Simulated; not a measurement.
# MnNiSb, r2SCAN +U with spin-orbit coupling: a self-consistent calculation at fixed positions

Program: an electronic-structure code (development build), plane waves with its own PAW datasets. The cell is a known structure type with other elements put in, then strained and with its atoms displaced. It was generated, and needn't be a real material.

## Input

Lengths are in Å, energies in eV and positions fractional. Keys for the starting density, mixing and convergence are left out.

```yaml
crystal:
  lattice:
    - [0.013388, 2.985691, 3.063908]
    - [2.968596, 0.039033, 3.038264]
    - [3.014004, 3.005456, -0.006376]
  atoms:
    - { symbol: Mn, position: [0.481233, 0.522573, 0.49445], spin: 4.5, spin_axis: [0.27622, -0.91026, 0.30841] }
    - { symbol: Ni, position: [0.27326, 0.220444, 0.300185], spin: 2, spin_axis: [0.27622, -0.91026, 0.30841] }
    - { symbol: Sb, position: [0.988322, 0.011895, 0.993077] }
kpoints:
  mp_grid: { grid: [5, 5, 5], shift: [0.0, 0.0, 0.0] }
magnetization:
  noncollinear: true
  spin_orbit: true
scf:
  occupations: { method: gaussian, width: 0.079 }
hamiltonian:
  pseudopotentials: { kind: paw_fr }
  xc: r2scan
  hubbard:
    projectors: all-electron-ortho-atomic
    sites:
      - { species: Mn, l: d, u_eff: 5.16 }
      - { species: Ni, l: d, u_eff: 6.07 }
basis:
  ecutwfc: 500
```

## Result

- Free energy: -16232.1444 eV per cell, -5410.7148 eV per atom (its zero depends on the PAW datasets)
- Energy extrapolated to zero smearing: -16232.1430 eV per cell
- Valence electrons: 48
- k-points at the start of the run: 125
- Spin: spinor wavefunctions
- Total spin moment of the cell: about (1.3, -4.2, 1.4) μB

Electrons near each atom are the smooth valence density's integral over a sphere (radii in Å: Mn 1.40, Ni 1.38, Sb 1.40). The spheres may overlap, only waves up to 11 Å⁻¹ are summed, and the values aren't ionic charges. The spin moments are the program's own, under a smooth weight round each atom that overlaps its neighbours', so an atom can show some of a neighbour's spin and they needn't add up to the total.

| Atom | Electrons | Spin moment (x, y, z), μB |
|---|---|---|
| Mn 1 | 13.97 | 1.18, -3.87, 1.31 |
| Ni 2 | 18.11 | 0.02, -0.07, 0.02 |
| Sb 3 | 13.27 | -0.02, 0.07, -0.02 |

Eigenvalues of the Hubbard occupation matrices (spin and orbital together):

- Mn 1 3d: 0.04 0.04 0.05 0.06 0.07 0.99 0.99 0.99 0.99 1.00
- Ni 2 3d: 0.89 0.90 0.90 0.90 0.91 0.92 0.94 0.94 0.96 0.96

Long-wave Fourier components of the smooth valence density, as its integral over the cell times exp(-iG·r), in electrons:

| h k l | d, Å | Re | Im |
|---|---|---|---|
| 0 0 1 | 3.497 | -5.78 | -14.0 |
| 1 1 1 | 3.487 | 2.84 | 14.4 |
| 1 0 0 | 3.465 | -3.30 | -15.1 |
| 0 1 0 | 3.426 | 1.60 | -13.5 |
| 1 1 0 | 3.054 | 5.48 | -0.82 |
| 0 1 1 | 2.984 | 5.37 | 0.41 |
| 1 0 1 | 2.976 | 6.57 | 8.73 |
| 1 0 -1 | 2.146 | 25.4 | 2.74 |
| 2 1 1 | 2.138 | 24.4 | -2.81 |
| 1 1 2 | 2.128 | 23.4 | -5.29 |
| 0 1 -1 | 2.124 | 23.8 | 3.19 |
| 1 2 1 | 2.123 | 25.2 | -2.24 |
| 1 -1 0 | 2.087 | 24.0 | -0.65 |
| 1 1 -1 | 1.839 | 1.73 | -8.99 |

This state isn't known to be the ground state.
